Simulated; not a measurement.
# Tl4Pt3Se, r2SCAN with spin-orbit coupling: a self-consistent calculation at fixed positions

Program: an electronic-structure code (development build), plane waves with its own PAW datasets. The cell is a crystal's, with a point defect. It was generated, and needn't be a real material.

## Input

Lengths are in Å, energies in eV and positions fractional. Keys for the starting density, mixing and convergence are left out.

```yaml
crystal:
  lattice:
    - [7.064659, 0.292004, 0.156804]
    - [0.292004, 7.39409, -0.356095]
    - [0.078402, -0.178047, 3.492523]
  atoms:
    - { symbol: Tl, position: [0.9958, 0.99905, 0.008808] }
    - { symbol: Tl, position: [0.014228, 0.49783, 0.999212] }
    - { symbol: Tl, position: [0.500843, 0.006369, 0.997963] }
    - { symbol: Tl, position: [0.502748, 0.499825, 0.012256] }
    - { symbol: Pt, position: [0.265942, 0.248407, 0.530635] }
    - { symbol: Pt, position: [0.258184, 0.746879, 0.485386] }
    - { symbol: Se, position: [0.754654, 0.261661, 0.479645] }
    - { symbol: Pt, position: [0.748041, 0.746859, 0.483341] }
kpoints:
  mp_grid: { grid: [3, 3, 5], shift: [0.5, 0.5, 0.5] }
magnetization:
  noncollinear: true
  spin_orbit: true
scf:
  occupations: { method: fermi_dirac }
hamiltonian:
  pseudopotentials: { kind: paw_fr }
  xc: r2scan
basis:
  ecutwfc: 500
```

## Result

- Free energy: -88711.2802 eV per cell, -11088.9100 eV per atom (its zero depends on the PAW datasets)
- Energy extrapolated to zero smearing: -88711.2003 eV per cell
- Valence electrons: 122
- k-points at the start of the run: 23
- Spin: spinor wavefunctions, with every site's spin moment under 0.01 μB

Electrons near each atom are the smooth valence density's integral over a sphere (radii in Å: Tl 1.40, Pt 1.40, Se 1.40). The spheres may overlap, only waves up to 11 Å⁻¹ are summed, and the values aren't ionic charges.

| Atom | Electrons |
|---|---|
| Tl 1 | 11.24 |
| Tl 2 | 11.27 |
| Tl 3 | 11.26 |
| Tl 4 | 11.27 |
| Pt 5 | 16.78 |
| Pt 6 | 16.76 |
| Se 7 | 14.93 |
| Pt 8 | 16.74 |

Long-wave Fourier components of the smooth valence density, as its integral over the cell times exp(-iG·r), in electrons:

| h k l | d, Å | Re | Im |
|---|---|---|---|
| 0 1 0 | 7.347 | -1.58 | 1.08 |
| 1 0 0 | 7.041 | -2.29 | -1.93 |
| 1 1 0 | 5.311 | -1.23 | 0.39 |
| 1 -1 0 | 4.882 | 1.13 | -0.58 |
| 0 2 0 | 3.673 | -17.2 | 0.20 |
| 2 0 0 | 3.521 | -16.9 | 2.78 |
| 0 0 1 | 3.477 | -16.5 | -2.48 |
| 1 2 0 | 3.375 | -0.32 | 1.08 |
| 2 1 0 | 3.284 | 3.38 | 1.04 |
| 0 1 -1 | 3.274 | -1.96 | -1.27 |
| 1 0 1 | 3.182 | 5.33 | -0.36 |
| 1 -2 0 | 3.150 | 3.40 | -1.09 |
| 2 -1 0 | 3.076 | -0.72 | 2.33 |
| 1 0 -1 | 3.057 | -2.23 | -0.32 |

This state isn't known to be the ground state.
